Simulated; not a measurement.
# Mg2O12, PBE: a self-consistent calculation at fixed positions

Program: an electronic-structure code (development build), plane waves with its own PAW datasets. The cell is disordered. It was generated, and needn't be a real material.

## Input

Lengths are in Å, energies in eV and positions fractional. Keys for the starting density, mixing and convergence are left out.

```yaml
crystal:
  lattice:
    - [6.035368, 0.722869, -0.458582]
    - [0.252062, 4.850489, -0.975777]
    - [-0.379443, -1.250378, 4.787623]
  atoms:
    - { symbol: Mg, position: [0.856752, 0.360446, 0.687943] }
    - { symbol: Mg, position: [0.605248, 0.814284, 0.459583] }
    - { symbol: O, position: [0.006337, 0.803751, 0.558291] }
    - { symbol: O, position: [0.360475, 0.320561, 0.721772] }
    - { symbol: O, position: [0.195924, 0.211741, 0.108728] }
    - { symbol: O, position: [0.842791, 0.052734, 0.958852] }
    - { symbol: O, position: [0.160131, 0.053659, 0.377547] }
    - { symbol: O, position: [0.928276, 0.802286, 0.168674] }
    - { symbol: O, position: [0.919149, 0.447589, 0.222508] }
    - { symbol: O, position: [0.383159, 0.836377, 0.012235] }
    - { symbol: O, position: [0.27304, 0.973288, 0.7158] }
    - { symbol: O, position: [0.531993, 0.17788, 0.001879] }
    - { symbol: O, position: [0.277824, 0.542912, 0.488797] }
    - { symbol: O, position: [0.285429, 0.562309, 0.12019] }
kpoints:
  mp_grid: { grid: [3, 4, 4], shift: [0.5, 0.5, 0.0] }
magnetization:
  spin_polarized: false
scf:
  occupations: { method: fermi_dirac }
  lower_state_search: "off"
hamiltonian:
  pseudopotentials: { kind: paw }
  xc: pbe
basis:
  ecutwfc: 420
```

## Result

- Free energy: -10608.5379 eV per cell, -757.7527 eV per atom (its zero depends on the PAW datasets)
- Energy extrapolated to zero smearing: -10608.3870 eV per cell
- Valence electrons: 92
- k-points at the start of the run: 24
- Spin: not polarised

Electrons near each atom are the smooth valence density's integral over a sphere (radii in Å: Mg 1.40, O 0.95). The spheres may overlap, only waves up to 11 Å⁻¹ are summed, and the values aren't ionic charges.

| Atom | Electrons |
|---|---|
| Mg 1 | 8.58 |
| Mg 2 | 8.69 |
| O 3 | 5.37 |
| O 4 | 5.32 |
| O 5 | 5.28 |
| O 6 | 5.32 |
| O 7 | 5.33 |
| O 8 | 5.32 |
| O 9 | 5.38 |
| O 10 | 5.33 |
| O 11 | 5.35 |
| O 12 | 5.31 |
| O 13 | 5.31 |
| O 14 | 5.31 |

Long-wave Fourier components of the smooth valence density, as its integral over the cell times exp(-iG·r), in electrons:

| h k l | d, Å | Re | Im |
|---|---|---|---|
| 1 0 0 | 5.957 | 5.64 | -11.2 |
| 0 0 1 | 4.427 | -0.05 | -2.14 |
| 0 1 0 | 4.417 | 5.54 | 0.33 |
| 0 1 -1 | 4.113 | -4.79 | -12.3 |
| 1 1 -1 | 3.779 | 0.99 | 0.68 |
| 1 1 0 | 3.764 | -3.60 | -1.97 |
| 1 0 -1 | 3.760 | -0.98 | 3.96 |
| 1 0 1 | 3.378 | -5.34 | -5.65 |
| 1 -1 0 | 3.366 | -1.54 | 1.89 |
| 1 -1 1 | 3.092 | 0.35 | -6.36 |
| 2 0 0 | 2.979 | -5.48 | 15.5 |
| 2 1 -1 | 2.699 | -13.3 | -3.06 |
| 0 1 1 | 2.622 | 11.7 | -7.54 |
| 2 1 0 | 2.615 | 7.58 | -4.83 |

This state isn't known to be the ground state.
